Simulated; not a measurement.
# Ba2TiBrO2, HSE06: a self-consistent calculation at fixed positions

Program: an electronic-structure code (development build), plane waves with its own PAW datasets. The cell is a known structure type with other elements put in, at an estimated volume. It was generated, and needn't be a real material.

## Input

Lengths are in Å, energies in eV and positions fractional. Keys for the starting density, mixing and convergence are left out.

```yaml
crystal:
  lattice:
    - [4.290179, 0.0, 0.0]
    - [-2.145089, 3.715409, 0.0]
    - [-2.145089, 1.23847, 9.826684]
  atoms:
    - { symbol: Ba, position: [0.7475, 0.2525, 0.2425] }
    - { symbol: Ba, position: [0.2525, 0.7475, 0.7575] }
    - { symbol: Ti, position: [0.5, 0.5, 0.5], spin: 1.0 }
    - { symbol: Br, position: [0.0, 0.0, 0.0] }
    - { symbol: O, position: [0.439, 0.561, 0.317] }
    - { symbol: O, position: [0.561, 0.439, 0.683] }
kpoints:
  mp_grid: { grid: [3, 3, 1], shift: [0, 0, 0] }
magnetization:
  spin_polarized: true
scf:
  occupations: { method: fermi_dirac, width: 0.0287 }
hamiltonian:
  pseudopotentials: { kind: paw }
  xc: hse06
basis:
  ecutwfc: 420
```

## Result

The hybrid ran on the mesh above. Its free energy and density were then corrected to a 5×5×2 mesh, by adding the change that a PBE run showed between the two meshes.

- Free energy: -18335.9655 eV per cell, -3055.9943 eV per atom (its zero depends on the PAW datasets)
- Valence electrons: 51
- k-points at the start of the run: 4
- Spin: collinear
- Total spin moment of the cell: about 1.2 μB

Electrons near each atom are the smooth valence density's integral over a sphere (radii in Å: Ba 1.40, Ti 1.40, Br 1.40, O 0.95). The spheres may overlap, only waves up to 11 Å⁻¹ are summed, and the values aren't ionic charges. The spin moments are the program's own, from other spheres that don't overlap.

| Atom | Electrons | Spin moment, μB |
|---|---|---|
| Ba 1 | 7.40 | 0.01 |
| Ba 2 | 7.40 | 0.01 |
| Ti 3 | 11.60 | 0.62 |
| Br 4 | 6.14 | 0.00 |
| O 5 | 5.78 | -0.02 |
| O 6 | 5.78 | -0.02 |

Long-wave Fourier components of the smooth valence density, as its integral over the cell times exp(-iG·r), in electrons:

| h k l | d, Å | Re | Im |
|---|---|---|---|
| 0 0 1 | 9.827 | -8.90 | 0.00 |
| 0 0 2 | 4.913 | -5.19 | 0.00 |
| 0 1 0 | 3.686 | -14.0 | 0.00 |
| 1 -1 -1 | 3.686 | -14.0 | 0.00 |
| 1 0 0 | 3.686 | -14.0 | 0.00 |
| 0 1 1 | 3.603 | 10.1 | 0.00 |
| 1 -1 0 | 3.603 | 10.1 | 0.00 |
| 1 0 -1 | 3.603 | 10.1 | 0.00 |
| 0 1 -1 | 3.318 | 19.6 | 0.00 |
| 1 -1 -2 | 3.318 | 19.7 | 0.00 |
| 1 0 1 | 3.318 | 19.6 | 0.00 |
| 0 0 3 | 3.276 | 3.62 | 0.00 |
| 0 1 2 | 3.143 | -1.60 | 0.00 |
| 1 0 -2 | 3.143 | -1.60 | 0.00 |

This state isn't known to be the ground state. A hybrid can settle in a wrong state on a partly filled d or f shell, so these values are doubtful.
